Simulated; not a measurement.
# Ag6Au2, a composed functional: a self-consistent calculation at fixed positions

Program: an electronic-structure code (development build), plane waves with its own PAW datasets. The cell is a crystal's, with a point defect. It was generated, and needn't be a real material.

## Input

Lengths are in Å, energies in eV and positions fractional. Keys for the starting density, mixing and convergence are left out.

```yaml
crystal:
  lattice:
    - [-3.198454, 6.501216, 3.255075]
    - [3.298442, 0.0566, 3.241862]
    - [3.304786, 3.278646, 0.050256]
  atoms:
    - { symbol: Ag, position: [0.992669, 0.979413, 0.963538] }
    - { symbol: Ag, position: [0.49322, 0.414499, 0.081453] }
    - { symbol: Ag, position: [0.118858, 0.400443, 0.236174] }
    - { symbol: Ag, position: [0.653925, 0.897385, 0.208075] }
    - { symbol: Au, position: [0.375156, 0.144975, 0.696636] }
    - { symbol: Ag, position: [0.831559, 0.600505, 0.801256] }
    - { symbol: Ag, position: [0.218431, 0.772836, 0.471892] }
    - { symbol: Au, position: [0.780849, 0.281461, 0.413684] }
kpoints:
  mp_grid: { grid: [3, 5, 5], shift: [0.5, 0.5, 0.0] }
magnetization:
  spin_polarized: false
scf:
  occupations: { method: fermi_dirac }
  lower_state_search: "off"
hamiltonian:
  pseudopotentials: { kind: paw }
  xc: { exchange: r2scan, correlation: pbe }
basis:
  ecutwfc: 500
```

## Result

- Free energy: -71942.6731 eV per cell, -8992.8341 eV per atom (its zero depends on the PAW datasets)
- Energy extrapolated to zero smearing: -71942.6373 eV per cell
- Valence electrons: 152
- k-points at the start of the run: 38
- Spin: not polarised

Electrons near each atom are the smooth valence density's integral over a sphere (radii in Å: Ag 1.40, Au 1.40). The spheres may overlap, only waves up to 11 Å⁻¹ are summed, and the values aren't ionic charges.

| Atom | Electrons |
|---|---|
| Ag 1 | 18.22 |
| Ag 2 | 18.39 |
| Ag 3 | 18.25 |
| Ag 4 | 18.21 |
| Au 5 | 17.96 |
| Ag 6 | 18.42 |
| Ag 7 | 18.10 |
| Au 8 | 18.12 |

Long-wave Fourier components of the smooth valence density, as its integral over the cell times exp(-iG·r), in electrons:

| h k l | d, Å | Re | Im |
|---|---|---|---|
| 1 0 0 | 7.470 | 6.06 | 5.46 |
| 0 1 1 | 3.982 | -7.62 | 8.94 |
| 1 0 1 | 3.913 | 3.83 | 15.5 |
| 0 1 0 | 3.882 | -2.09 | -7.15 |
| 1 1 1 | 3.812 | 5.75 | 2.27 |
| 2 0 0 | 3.735 | -8.83 | 0.43 |
| 0 0 1 | 3.733 | 5.68 | -15.1 |
| 1 -1 0 | 3.724 | 0.87 | -12.4 |
| 1 -1 -1 | 3.276 | -0.36 | -8.74 |
| 2 0 1 | 3.250 | -2.91 | -0.05 |
| 1 1 0 | 3.220 | -1.27 | 7.47 |
| 2 1 1 | 3.010 | -7.16 | 7.75 |
| 2 -1 0 | 2.966 | -9.08 | 10.7 |
| 1 0 -1 | 2.961 | -1.71 | 7.44 |

This state isn't known to be the ground state.
